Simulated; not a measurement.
# HFeSe2O6, r2SCAN: a self-consistent calculation at fixed positions

Program: an electronic-structure code (development build), plane waves with its own PAW datasets. The cell is a known structure type with other elements put in, then strained and with its atoms displaced. It was generated, and needn't be a real material.

## Input

Lengths are in Å, energies in eV and positions fractional. Keys for the starting density, mixing and convergence are left out.

```yaml
crystal:
  lattice:
    - [-2.62815, 2.668191, 3.695347]
    - [2.685634, -2.627852, 3.70749]
    - [2.609129, 2.608831, -3.666776]
  atoms:
    - { symbol: H, position: [0.998203, 0.015501, 0.994627] }
    - { symbol: Fe, position: [0.484767, 0.483902, 0.957976] }
    - { symbol: Se, position: [0.736897, 0.244589, 0.494188] }
    - { symbol: Se, position: [0.248814, 0.756013, 0.510986] }
    - { symbol: O, position: [0.239035, 0.237954, 0.482119] }
    - { symbol: O, position: [0.233533, 0.756792, 0.996345] }
    - { symbol: O, position: [0.772654, 0.77401, 0.522453] }
    - { symbol: O, position: [0.772066, 0.246933, 0.018219] }
    - { symbol: O, position: [0.218407, 0.238023, 0.984684] }
    - { symbol: O, position: [0.748882, 0.764914, 0.99414] }
kpoints:
  mp_grid: { grid: [4, 4, 5], shift: [0.5, 0.5, 0.0] }
magnetization:
  spin_polarized: false
scf:
  occupations: { method: fermi_dirac }
  lower_state_search: "off"
hamiltonian:
  pseudopotentials: { kind: paw }
  xc: r2scan
basis:
  ecutwfc: 500
```

## Result

- Free energy: -18848.5890 eV per cell, -1884.8589 eV per atom (its zero depends on the PAW datasets)
- Energy extrapolated to zero smearing: -18848.4423 eV per cell
- Valence electrons: 85
- k-points at the start of the run: 40
- Spin: not polarised

Electrons near each atom are the smooth valence density's integral over a sphere (radii in Å: H 0.66, Fe 1.40, Se 1.40, O 0.95). The spheres may overlap, only waves up to 11 Å⁻¹ are summed, and the values aren't ionic charges.

| Atom | Electrons |
|---|---|
| H 1 | 0.33 |
| Fe 2 | 16.70 |
| Se 3 | 14.27 |
| Se 4 | 14.27 |
| O 5 | 5.52 |
| O 6 | 5.43 |
| O 7 | 5.41 |
| O 8 | 5.45 |
| O 9 | 5.44 |
| O 10 | 5.46 |

Long-wave Fourier components of the smooth valence density, as its integral over the cell times exp(-iG·r), in electrons:

| h k l | d, Å | Re | Im |
|---|---|---|---|
| 0 1 0 | 4.338 | -9.19 | -1.43 |
| 1 0 0 | 4.319 | -10.1 | -1.24 |
| 1 0 -1 | 4.275 | -11.3 | 2.17 |
| 0 1 -1 | 4.275 | -10.2 | 2.03 |
| 1 -1 0 | 3.751 | -0.97 | 0.04 |
| 0 0 1 | 3.724 | -1.39 | 4.02 |
| 1 1 -1 | 3.701 | -0.97 | -3.01 |
| 1 1 0 | 2.650 | 22.4 | 2.47 |
| 1 -1 -1 | 2.647 | 22.0 | -1.62 |
| 0 2 -1 | 2.639 | 22.3 | -0.48 |
| 1 -1 1 | 2.638 | 22.0 | 5.28 |
| 2 0 -1 | 2.630 | 22.3 | -0.35 |
| 1 1 -2 | 2.601 | 21.5 | -0.82 |
| 1 -2 0 | 2.266 | -9.51 | 1.12 |

This state isn't known to be the ground state.
